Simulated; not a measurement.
# HgMn3N, PBEsol +U: a self-consistent calculation at fixed positions

Program: an electronic-structure code (development build), plane waves with its own PAW datasets. The cell is a crystal's, with a point defect. It was generated, and needn't be a real material.

## Input

Lengths are in Å, energies in eV and positions fractional. Keys for the starting density, mixing and convergence are left out.

```yaml
crystal:
  lattice:
    - [4.310077, -0.000515, -0.036763]
    - [-0.000515, 4.356434, -0.025022]
    - [-0.036763, -0.025022, 4.334213]
  atoms:
    - { symbol: Hg, position: [0.013011, 0.98951, 0.98794] }
    - { symbol: Mn, position: [0.992758, 0.476488, 0.508425], spin: 4.5 }
    - { symbol: Mn, position: [0.52597, 0.024651, 0.506619], spin: 4.5 }
    - { symbol: Mn, position: [0.473285, 0.485031, 0.991167], spin: 4.5 }
    - { symbol: "N", position: [0.513365, 0.501109, 0.521531] }
kpoints:
  mp_grid: { grid: [4, 4, 4], shift: [0.0, 0.0, 0.5] }
magnetization:
  spin_polarized: true
scf:
  occupations: { method: fermi_dirac }
hamiltonian:
  pseudopotentials: { kind: paw }
  xc: pbesol
  hubbard:
    projectors: all-electron-ortho-atomic
    sites:
      - { species: Mn, l: d, u_eff: 3.63 }
      - { species: "N", l: p, u_eff: 0.0 }
    v: [{ species: [Mn, "N"], l: [d, p], v: 0.49, r_cut: 2.457 }]
basis:
  ecutwfc: 420
```

## Result

- Free energy: -25648.0287 eV per cell, -5129.6057 eV per atom (its zero depends on the PAW datasets)
- Energy extrapolated to zero smearing: -25648.0045 eV per cell
- Valence electrons: 70
- k-points at the start of the run: 32
- Spin: collinear
- Total spin moment of the cell: about 4.4 μB

Electrons near each atom are the smooth valence density's integral over a sphere (radii in Å: Hg 1.40, Mn 1.40, N 1.02). The spheres may overlap, only waves up to 11 Å⁻¹ are summed, and the values aren't ionic charges. The spin moments are the program's own, from other spheres that don't overlap.

| Atom | Electrons | Spin moment, μB |
|---|---|---|
| Hg 1 | 18.67 | -0.01 |
| Mn 2 | 14.10 | -3.81 |
| Mn 3 | 14.08 | 3.83 |
| Mn 4 | 14.10 | 3.79 |
| N 5 | 4.85 | -0.04 |

Long-wave Fourier components of the smooth valence density, as its integral over the cell times exp(-iG·r), in electrons:

| h k l | d, Å | Re | Im |
|---|---|---|---|
| 0 1 0 | 4.356 | -0.67 | -3.79 |
| 0 0 1 | 4.333 | -0.64 | 3.61 |
| 1 0 0 | 4.310 | -0.37 | -0.43 |
| 0 1 -1 | 3.090 | 5.63 | 3.22 |
| 1 0 -1 | 3.082 | 5.68 | -5.30 |
| 1 -1 0 | 3.064 | 5.61 | -0.22 |
| 1 1 0 | 3.063 | 6.09 | 3.45 |
| 0 1 1 | 3.055 | 5.82 | 2.77 |
| 1 0 1 | 3.030 | 5.63 | -5.17 |
| 1 1 -1 | 2.526 | 34.3 | 0.51 |
| 1 -1 -1 | 2.507 | 34.7 | -2.46 |
| 1 -1 1 | 2.497 | 34.7 | -0.81 |
| 1 1 1 | 2.478 | 33.5 | 2.17 |
| 0 2 0 | 2.178 | 34.6 | 2.53 |

This state isn't known to be the ground state.
